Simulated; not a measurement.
# Dy2N2, PBE +U: a self-consistent calculation at fixed positions

Program: an electronic-structure code (development build), plane waves with its own PAW datasets. The cell is a known structure type with other elements put in, at an estimated volume. It was generated, and needn't be a real material.

## Input

Lengths are in Å, energies in eV and positions fractional. Keys for the starting density, mixing and convergence are left out.

```yaml
crystal:
  lattice:
    - [4.80471376, 2.40235688, 2.40235688]
    - [2.40235688, 4.80471376, 2.40235688]
    - [2.40235688, 2.40235688, 4.80471376]
  atoms:
    - { symbol: Dy, position: [0.0, 0.0, 0.0], spin: 5.0 }
    - { symbol: Dy, position: [0.5, 0.5, 0.5], spin: 5.0 }
    - { symbol: "N", position: [0.25, 0.25, 0.25] }
    - { symbol: "N", position: [0.75, 0.75, 0.75] }
kpoints:
  mp_grid: { grid: [6, 6, 6], shift: [0.0, 0.0, 0.0] }
magnetization:
  spin_polarized: true
scf:
  occupations: { method: gaussian, width: 0.074 }
hamiltonian:
  pseudopotentials: { kind: paw }
  xc: pbe
  hubbard:
    projectors: all-electron-ortho-atomic
    sites: [{ species: Dy, l: f, u_eff: 5.85 }]
basis:
  ecutwfc: 420
```

## Result

- Free energy: -21983.8022 eV per cell, -5495.9506 eV per atom (its zero depends on the PAW datasets)
- Energy extrapolated to zero smearing: -21983.8021 eV per cell
- Valence electrons: 50
- k-points at the start of the run: 112 (the crystal's symmetry wasn't imposed)
- Spin: collinear
- Total spin moment of the cell: about 10.0 μB

Electrons near each atom are the smooth valence density's integral over a sphere (radii in Å: Dy 1.40, N 1.02). The spheres may overlap, only waves up to 11 Å⁻¹ are summed, and the values aren't ionic charges. The spin moments are the program's own, from other spheres that don't overlap.

| Atom | Electrons | Spin moment, μB |
|---|---|---|
| Dy 1 | 17.99 | 4.95 |
| Dy 2 | 17.99 | 4.95 |
| N 3 | 4.89 | -0.07 |
| N 4 | 4.89 | -0.07 |

Long-wave Fourier components of the smooth valence density, as its integral over the cell times exp(-iG·r), in electrons:

| h k l | d, Å | Re | Im |
|---|---|---|---|
| 1 0 1 | 2.774 | 17.1 | 0.00 |
| 0 1 1 | 2.774 | 17.1 | 0.00 |
| 1 1 0 | 2.774 | 17.1 | 0.00 |
| 2 2 2 | 2.774 | 17.1 | 0.00 |
| 1 1 2 | 2.402 | 26.4 | 0.00 |
| 1 2 1 | 2.402 | 26.4 | 0.00 |
| 2 1 1 | 2.402 | 26.4 | 0.00 |
| 0 1 -1 | 1.699 | 16.3 | 0.00 |
| 3 3 2 | 1.699 | 16.3 | 0.00 |
| 1 0 -1 | 1.699 | 16.3 | 0.00 |
| 1 -1 0 | 1.699 | 16.2 | 0.00 |
| 2 3 3 | 1.699 | 16.2 | 0.00 |
| 3 2 3 | 1.699 | 16.2 | 0.00 |
| 0 0 2 | 1.449 | 8.36 | 0.00 |

This state isn't known to be the ground state. An open f shell has many self-consistent states, and a run often ends in a higher one.
